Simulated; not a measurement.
# K2OsBr6, r2SCAN with spin-orbit coupling: a self-consistent calculation at fixed positions

Program: an electronic-structure code (development build), plane waves with its own PAW datasets. The cell is strained, with displaced atoms. It was generated, and needn't be a real material.

## Input

Lengths are in Å, energies in eV and positions fractional. Keys for the starting density, mixing and convergence are left out.

```yaml
crystal:
  lattice:
    - [-0.128714, 5.318158, 5.399241]
    - [5.053317, -0.016993, 5.287519]
    - [5.197321, 5.350441, -0.160997]
  atoms:
    - { symbol: K, position: [0.239887, 0.274271, 0.245289] }
    - { symbol: K, position: [0.739829, 0.760237, 0.765949] }
    - { symbol: Os, position: [0.001778, 0.984663, 0.031773] }
    - { symbol: Br, position: [0.770755, 0.246779, 0.246428] }
    - { symbol: Br, position: [0.23183, 0.767513, 0.253228] }
    - { symbol: Br, position: [0.27, 0.747277, 0.743212] }
    - { symbol: Br, position: [0.760357, 0.211413, 0.797381] }
    - { symbol: Br, position: [0.264071, 0.219544, 0.749049] }
    - { symbol: Br, position: [0.749506, 0.751149, 0.244319] }
kpoints:
  mp_grid: { grid: [3, 3, 3], shift: [0.0, 0.5, 0.0] }
magnetization:
  noncollinear: true
  spin_orbit: true
scf:
  occupations: { method: fermi_dirac, width: 0.01 }
hamiltonian:
  pseudopotentials: { kind: paw_fr }
  xc: r2scan
basis:
  ecutwfc: 500
```

## Result

- Free energy: -31202.1558 eV per cell, -3466.9062 eV per atom (its zero depends on the PAW datasets)
- Energy extrapolated to zero smearing: -31202.1558 eV per cell
- Valence electrons: 76
- k-points at the start of the run: 14
- Spin: spinor wavefunctions, with every site's spin moment under 0.01 μB

Electrons near each atom are the smooth valence density's integral over a sphere (radii in Å: K 1.40, Os 1.40, Br 1.40). The spheres may overlap, only waves up to 11 Å⁻¹ are summed, and the values aren't ionic charges.

| Atom | Electrons |
|---|---|
| K 1 | 7.77 |
| K 2 | 7.78 |
| Os 3 | 14.49 |
| Br 4 | 6.11 |
| Br 5 | 6.15 |
| Br 6 | 6.04 |
| Br 7 | 6.10 |
| Br 8 | 6.04 |
| Br 9 | 6.05 |

Long-wave Fourier components of the smooth valence density, as the integral over the cell of the density times exp(-iG·r), in electrons:

| h k l | d, Å | Re | Im |
|---|---|---|---|
| 0 0 1 | 6.267 | 16.1 | -2.85 |
| 1 0 0 | 6.218 | 14.2 | -0.15 |
| 0 1 0 | 6.043 | 16.0 | 1.60 |
| 1 1 1 | 6.019 | 14.1 | -1.43 |
| 1 1 0 | 5.418 | 9.35 | 1.03 |
| 1 0 1 | 5.343 | 9.60 | -3.01 |
| 0 1 1 | 5.185 | 9.21 | 0.34 |
| 1 0 -1 | 3.846 | 14.3 | 6.63 |
| 0 1 -1 | 3.822 | 14.8 | -0.09 |
| 2 1 1 | 3.787 | 14.4 | -3.05 |
| 1 1 2 | 3.725 | 14.2 | -1.91 |
| 1 -1 0 | 3.716 | 14.5 | 1.34 |
| 1 2 1 | 3.653 | 14.3 | -3.21 |
| 1 1 -1 | 3.307 | 9.15 | 3.16 |

A later search on this cell and these settings reached a state 28 meV per atom lower, so the state above isn't the ground state.
